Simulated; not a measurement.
# ScCs2F6Ga, r2SCAN: a self-consistent calculation at fixed positions

Program: an electronic-structure code (development build), plane waves with its own PAW datasets. The cell is a known structure type with other elements put in, at an estimated volume. It was generated, and needn't be a real material.

## Input

Lengths are in Å, energies in eV and positions fractional. Keys for the starting density, mixing and convergence are left out.

```yaml
crystal:
  lattice:
    - [3.138573, 5.436165, 0.0]
    - [-3.138573, 5.436165, 0.0]
    - [0.0, 0.0, 5.108908]
  atoms:
    - { symbol: Sc, position: [0.0, 0.0, 0.5] }
    - { symbol: Cs, position: [0.3333, 0.3333, 0.2699] }
    - { symbol: Cs, position: [0.6666, 0.6667, 0.7301] }
    - { symbol: F, position: [0.1388, 0.1392, 0.7618] }
    - { symbol: F, position: [0.722, 0.1388, 0.7618] }
    - { symbol: F, position: [0.1392, 0.722, 0.7618] }
    - { symbol: F, position: [0.278, 0.8608, 0.2382] }
    - { symbol: F, position: [0.8608, 0.8612, 0.2382] }
    - { symbol: F, position: [0.8612, 0.278, 0.2382] }
    - { symbol: Ga, position: [0.0, 0.0, 0.0] }
kpoints:
  mp_grid: { grid: [4, 4, 4], shift: [0.0, 0.0, 0.0] }
magnetization:
  spin_polarized: false
scf:
  occupations: { method: fermi_dirac, width: 0.0427 }
  lower_state_search: "off"
hamiltonian:
  pseudopotentials: { kind: paw }
  xc: r2scan
basis:
  ecutwfc: 500
```

## Result

- Free energy: -22169.8315 eV per cell, -2216.9831 eV per atom (its zero depends on the PAW datasets)
- Energy extrapolated to zero smearing: -22169.7993 eV per cell
- Valence electrons: 84
- k-points at the start of the run: 24
- Spin: not polarised

Electrons near each atom are the smooth valence density's integral over a sphere (radii in Å: Sc 1.40, Cs 1.40, F 0.96, Ga 1.40). The spheres may overlap, only waves up to 11 Å⁻¹ are summed, and the values aren't ionic charges.

| Atom | Electrons |
|---|---|
| Sc 1 | 10.55 |
| Cs 2 | 6.69 |
| Cs 3 | 6.69 |
| F 4 | 6.79 |
| F 5 | 6.79 |
| F 6 | 6.79 |
| F 7 | 6.79 |
| F 8 | 6.79 |
| F 9 | 6.79 |
| Ga 10 | 13.22 |

Long-wave Fourier components of the smooth valence density, as its integral over the cell times exp(-iG·r), in electrons:

| h k l | d, Å | Re | Im |
|---|---|---|---|
| 0 1 0 | 5.436 | 28.5 | 0.00 |
| 1 1 0 | 5.436 | 28.5 | 0.00 |
| 1 0 0 | 5.436 | 28.5 | 0.00 |
| 0 0 1 | 5.109 | 3.84 | 0.00 |
| 0 1 1 | 3.723 | 3.38 | 0.00 |
| 0 1 -1 | 3.723 | 4.80 | 0.00 |
| 1 1 1 | 3.723 | 4.80 | 0.00 |
| 1 1 -1 | 3.723 | 3.39 | 0.00 |
| 1 0 1 | 3.723 | 3.39 | 0.00 |
| 1 0 -1 | 3.723 | 4.80 | 0.00 |
| 1 2 0 | 3.139 | 14.1 | 0.06 |
| 1 -1 0 | 3.139 | 14.1 | 0.06 |
| 2 1 0 | 3.139 | 14.1 | -0.05 |
| 0 2 0 | 2.718 | -1.32 | 0.00 |

This state isn't known to be the ground state.
